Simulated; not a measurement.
# CoRe, PBE: a self-consistent calculation at fixed positions

Program: an electronic-structure code (development build), plane waves with its own PAW datasets. The system is an isolated atom, molecule or cluster in a periodic box.

## Input

Lengths are in Å, energies in eV and positions fractional. Keys for the starting density, mixing and convergence are left out.

```yaml
crystal:
  lattice:
    - [11.424971, 0.0, 0.0]
    - [0.0, 11.748344, 0.0]
    - [0.0, 0.0, 10.14276]
  atoms:
    - { symbol: Co, position: [0.60499941, 0.391347517, 0.461357664], spin: 3.0 }
    - { symbol: Re, position: [0.39500059, 0.608652483, 0.538642336], spin: 5.0 }
kpoints:
  mp_grid: { grid: [1, 1, 1], shift: [0.0, 0.0, 0.0] }
magnetization:
  spin_polarized: true
scf:
  occupations: { method: gaussian, width: 0.0202 }
hamiltonian:
  pseudopotentials: { kind: paw }
  xc: pbe
basis:
  ecutwfc: 420
```

## Result

- Free energy: -15981.8870 eV per cell, -7990.9435 eV per atom (its zero depends on the PAW datasets)
- Energy extrapolated to zero smearing: -15981.8870 eV per cell
- Valence electrons: 32
- k-points at the start of the run: 1
- Spin: collinear
- Total spin moment of the cell: about 8.0 μB

Electrons near each atom are the smooth valence density's integral over a sphere (radii in Å: Co 1.39, Re 1.40). The spheres may overlap, only waves up to 11 Å⁻¹ are summed, and the values aren't ionic charges. The spin moments are the program's own, from other spheres that don't overlap.

| Atom | Electrons | Spin moment, μB |
|---|---|---|
| Co 1 | 15.74 | 2.63 |
| Re 2 | 12.93 | 4.57 |

Long-wave Fourier components of the smooth valence density, as its integral over the cell times exp(-iG·r), in electrons:

| h k l | d, Å | Re | Im |
|---|---|---|---|
| 0 1 0 | 11.748 | -24.0 | -1.45 |
| 1 0 0 | 11.425 | -24.3 | 1.42 |
| 0 0 1 | 10.143 | -29.6 | -0.57 |
| 1 1 0 | 8.191 | 29.8 | 0.06 |
| 1 -1 0 | 8.191 | 6.81 | -2.50 |
| 0 1 1 | 7.677 | 17.8 | 2.10 |
| 0 1 -1 | 7.677 | 26.7 | 1.12 |
| 1 0 1 | 7.585 | 26.9 | -1.07 |
| 1 0 -1 | 7.585 | 18.3 | -2.07 |
| 1 1 1 | 6.372 | -27.5 | -0.75 |
| 1 1 -1 | 6.372 | -27.8 | 0.62 |
| 1 -1 1 | 6.372 | -13.0 | 2.54 |
| 1 -1 -1 | 6.372 | 0.32 | 2.87 |
| 0 2 0 | 5.874 | 5.76 | 2.92 |

This state isn't known to be the ground state.
